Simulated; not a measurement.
# SnAuPrSrO6GeTe, r2SCAN: a self-consistent calculation at fixed positions

Program: an electronic-structure code (development build), plane waves with its own PAW datasets. The cell is a stack of two films. It was generated, and needn't be a real material.

## Input

Lengths are in Å, energies in eV and positions fractional. Keys for the starting density, mixing and convergence are left out.

```yaml
crystal:
  lattice:
    - [5.020564, 0.002523, -0.001559]
    - [-0.00261, -5.195346, -0.003052]
    - [-0.002659, 0.005032, 8.558301]
  atoms:
    - { symbol: Sn, position: [0.67784, 0.544656, 0.272821] }
    - { symbol: Au, position: [0.73243, 0.081192, 0.081898] }
    - { symbol: Pr, position: [0.171059, 0.089645, 0.280625] }
    - { symbol: Sr, position: [0.361068, 0.23038, 0.712312] }
    - { symbol: O, position: [0.519101, 0.49398, 0.485504] }
    - { symbol: O, position: [0.57014, 0.52691, 0.924336] }
    - { symbol: O, position: [0.011418, 0.523374, 0.705257] }
    - { symbol: O, position: [0.162295, 0.880209, 0.499618] }
    - { symbol: O, position: [0.216836, 0.858497, 0.945214] }
    - { symbol: O, position: [0.692615, 0.904199, 0.696159] }
    - { symbol: Ge, position: [0.866532, 0.680514, 0.507984] }
    - { symbol: Te, position: [0.855399, 0.702031, 0.898504] }
kpoints:
  mp_grid: { grid: [4, 4, 2], shift: [0.5, 0.0, 0.5] }
magnetization:
  spin_polarized: false
scf:
  occupations: { method: fermi_dirac }
  lower_state_search: standard
hamiltonian:
  pseudopotentials: { kind: paw }
  xc: r2scan
basis:
  ecutwfc: 500
```

## Result

- Free energy: -44410.4701 eV per cell, -3700.8725 eV per atom (its zero depends on the PAW datasets)
- Energy extrapolated to zero smearing: -44410.2693 eV per cell
- Valence electrons: 122
- k-points at the start of the run: 16
- Spin: not polarised

Electrons near each atom are the smooth valence density's integral over a sphere (radii in Å: Sn 1.40, Au 1.40, Pr 1.40, Sr 1.40, O 0.95, Ge 1.40, Te 1.40). The spheres may overlap, only waves up to 11 Å⁻¹ are summed, and the values aren't ionic charges.

| Atom | Electrons |
|---|---|
| Sn 1 | 12.53 |
| Au 2 | 17.92 |
| Pr 3 | 10.43 |
| Sr 4 | 8.08 |
| O 5 | 5.69 |
| O 6 | 5.84 |
| O 7 | 5.71 |
| O 8 | 5.72 |
| O 9 | 5.55 |
| O 10 | 5.61 |
| Ge 11 | 13.60 |
| Te 12 | 14.88 |

Long-wave Fourier components of the smooth valence density, as its integral over the cell times exp(-iG·r), in electrons:

| h k l | d, Å | Re | Im |
|---|---|---|---|
| 0 0 1 | 8.558 | 3.54 | 0.58 |
| 0 1 0 | 5.195 | -1.26 | 19.0 |
| 1 0 0 | 5.021 | 5.76 | 28.6 |
| 0 1 -1 | 4.443 | 24.6 | 1.12 |
| 0 1 1 | 4.439 | 1.89 | -12.1 |
| 1 0 -1 | 4.332 | -8.88 | 8.74 |
| 1 0 1 | 4.329 | 1.17 | 16.6 |
| 0 0 2 | 4.279 | 7.83 | 2.71 |
| 1 -1 0 | 3.612 | 20.2 | -28.0 |
| 1 1 0 | 3.608 | -8.54 | 3.06 |
| 1 -1 1 | 3.328 | -7.71 | 10.0 |
| 1 -1 -1 | 3.327 | -12.2 | 17.1 |
| 1 1 -1 | 3.326 | 23.8 | 27.0 |
| 1 1 1 | 3.324 | -7.58 | -11.2 |

This state isn't known to be the ground state.
